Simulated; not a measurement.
# Cd2I4, a composed functional: a self-consistent calculation at fixed positions

Program: an electronic-structure code (development build), plane waves with its own PAW datasets. The cell is disordered. It was generated, and needn't be a real material.

## Input

Lengths are in Å, energies in eV and positions fractional. Keys for the starting density, mixing and convergence are left out.

```yaml
crystal:
  lattice:
    - [5.361093, 1.531536, -0.495314]
    - [-4.431657, 5.590773, 0.659087]
    - [-1.077579, 1.650656, 6.136042]
  atoms:
    - { symbol: Cd, position: [0.094076, 0.637094, 0.523375] }
    - { symbol: Cd, position: [0.220394, 0.440044, 0.198846] }
    - { symbol: I, position: [0.975902, 0.13165, 0.901928] }
    - { symbol: I, position: [0.579853, 0.134662, 0.276947] }
    - { symbol: I, position: [0.367603, 0.948, 0.818291] }
    - { symbol: I, position: [0.68416, 0.636074, 0.833157] }
kpoints:
  mp_grid: { grid: [4, 3, 3], shift: [0.0, 0.0, 0.5] }
magnetization:
  spin_polarized: false
scf:
  occupations: { method: fermi_dirac, width: 0.0821 }
  lower_state_search: "off"
hamiltonian:
  pseudopotentials: { kind: paw }
  xc:
    exchange: { pbe: { weight: 1.0, kappa: 0.994, mu: 0.251 } }
    correlation: { pbe: { weight: 1.0, beta: 0.0866 } }
basis:
  ecutwfc: 420
```

## Result

- Free energy: -46704.6796 eV per cell, -7784.1133 eV per atom (its zero depends on the PAW datasets)
- Energy extrapolated to zero smearing: -46704.6269 eV per cell
- Valence electrons: 108
- k-points at the start of the run: 19
- Spin: not polarised

Electrons near each atom are the smooth valence density's integral over a sphere (radii in Å: Cd 1.40, I 1.40). The spheres may overlap, only waves up to 11 Å⁻¹ are summed, and the values aren't ionic charges.

| Atom | Electrons |
|---|---|
| Cd 1 | 18.48 |
| Cd 2 | 18.48 |
| I 3 | 15.00 |
| I 4 | 15.03 |
| I 5 | 14.99 |
| I 6 | 15.05 |

Long-wave Fourier components of the smooth valence density, as its integral over the cell times exp(-iG·r), in electrons:

| h k l | d, Å | Re | Im |
|---|---|---|---|
| 0 1 0 | 6.173 | -4.22 | 0.93 |
| 0 0 1 | 5.930 | 10.8 | 5.69 |
| 0 1 1 | 5.329 | -12.6 | -0.51 |
| 1 0 0 | 5.159 | 3.88 | -15.0 |
| 1 -1 0 | 4.896 | -17.2 | 8.12 |
| 1 -1 -1 | 4.521 | 11.9 | 2.60 |
| 1 0 -1 | 3.946 | 3.97 | 1.10 |
| 1 0 1 | 3.841 | -15.9 | 10.9 |
| 0 1 -1 | 3.672 | 32.9 | -24.7 |
| 1 1 0 | 3.412 | -12.4 | 10.3 |
| 1 -2 -1 | 3.408 | 3.76 | -2.45 |
| 1 -1 1 | 3.308 | 35.1 | 21.9 |
| 0 2 1 | 3.253 | 17.8 | 4.41 |
| 1 1 1 | 3.216 | 43.1 | -20.0 |

This state isn't known to be the ground state.
